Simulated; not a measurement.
# Ni4CeCd, PBE: a self-consistent calculation at fixed positions

Program: an electronic-structure code (development build), plane waves with its own PAW datasets. The cell is strained, with displaced atoms. It was generated, and needn't be a real material.

## Input

Lengths are in Å, energies in eV and positions fractional. Keys for the starting density, mixing and convergence are left out.

```yaml
crystal:
  lattice:
    - [-0.119544, 3.380066, 3.633114]
    - [3.428179, -0.077247, 3.590816]
    - [3.360822, 3.270411, -0.00989]
  atoms:
    - { symbol: Ni, position: [0.62558, 0.669728, 0.627177], spin: 2.0 }
    - { symbol: Ni, position: [0.096296, 0.619318, 0.65355], spin: 2.0 }
    - { symbol: Ni, position: [0.623425, 0.649601, 0.142536], spin: 2.0 }
    - { symbol: Ni, position: [0.626419, 0.135313, 0.614715], spin: 2.0 }
    - { symbol: Ce, position: [0.263129, 0.239755, 0.241734], spin: 1.0 }
    - { symbol: Cd, position: [0.986195, 0.996363, 0.002249] }
kpoints:
  mp_grid: { grid: [5, 5, 5], shift: [0.0, 0.5, 0.0] }
magnetization:
  spin_polarized: true
scf:
  occupations: { method: cold, width: 0.0967 }
hamiltonian:
  pseudopotentials: { kind: paw }
  xc: pbe
basis:
  ecutwfc: 420
```

## Result

- Free energy: -38190.4135 eV per cell, -6365.0689 eV per atom (its zero depends on the PAW datasets)
- Energy extrapolated to zero smearing: -38190.4150 eV per cell
- Valence electrons: 104
- k-points at the start of the run: 63
- Spin: collinear, with every site's spin moment under 0.01 μB

Electrons near each atom are the smooth valence density's integral over a sphere (radii in Å: Ni 1.38, Ce 1.40, Cd 1.40). The spheres may overlap, only waves up to 11 Å⁻¹ are summed, and the values aren't ionic charges.

| Atom | Electrons |
|---|---|
| Ni 1 | 17.99 |
| Ni 2 | 17.91 |
| Ni 3 | 17.97 |
| Ni 4 | 17.96 |
| Ce 5 | 9.62 |
| Cd 6 | 18.97 |

Long-wave Fourier components of the smooth valence density, as its integral over the cell times exp(-iG·r), in electrons:

| h k l | d, Å | Re | Im |
|---|---|---|---|
| 1 0 0 | 4.118 | -4.68 | 18.3 |
| 0 1 0 | 4.054 | -1.26 | 18.2 |
| 0 0 1 | 3.941 | -5.18 | 14.6 |
| 1 1 1 | 3.927 | -5.52 | -14.2 |
| 1 1 0 | 3.616 | 0.52 | 2.11 |
| 0 1 1 | 3.450 | 6.54 | -0.27 |
| 1 0 1 | 3.360 | 10.9 | 1.17 |
| 1 0 -1 | 2.514 | 15.6 | -5.88 |
| 1 2 1 | 2.479 | 15.5 | 5.29 |
| 1 -1 0 | 2.476 | 14.0 | 3.21 |
| 2 1 1 | 2.472 | 14.8 | -0.24 |
| 0 1 -1 | 2.451 | 13.8 | 1.96 |
| 1 1 2 | 2.344 | 14.7 | 7.93 |
| 2 1 0 | 2.182 | 24.7 | 19.3 |

This state isn't known to be the ground state. An open f shell has many self-consistent states, and a run often ends in a higher one.
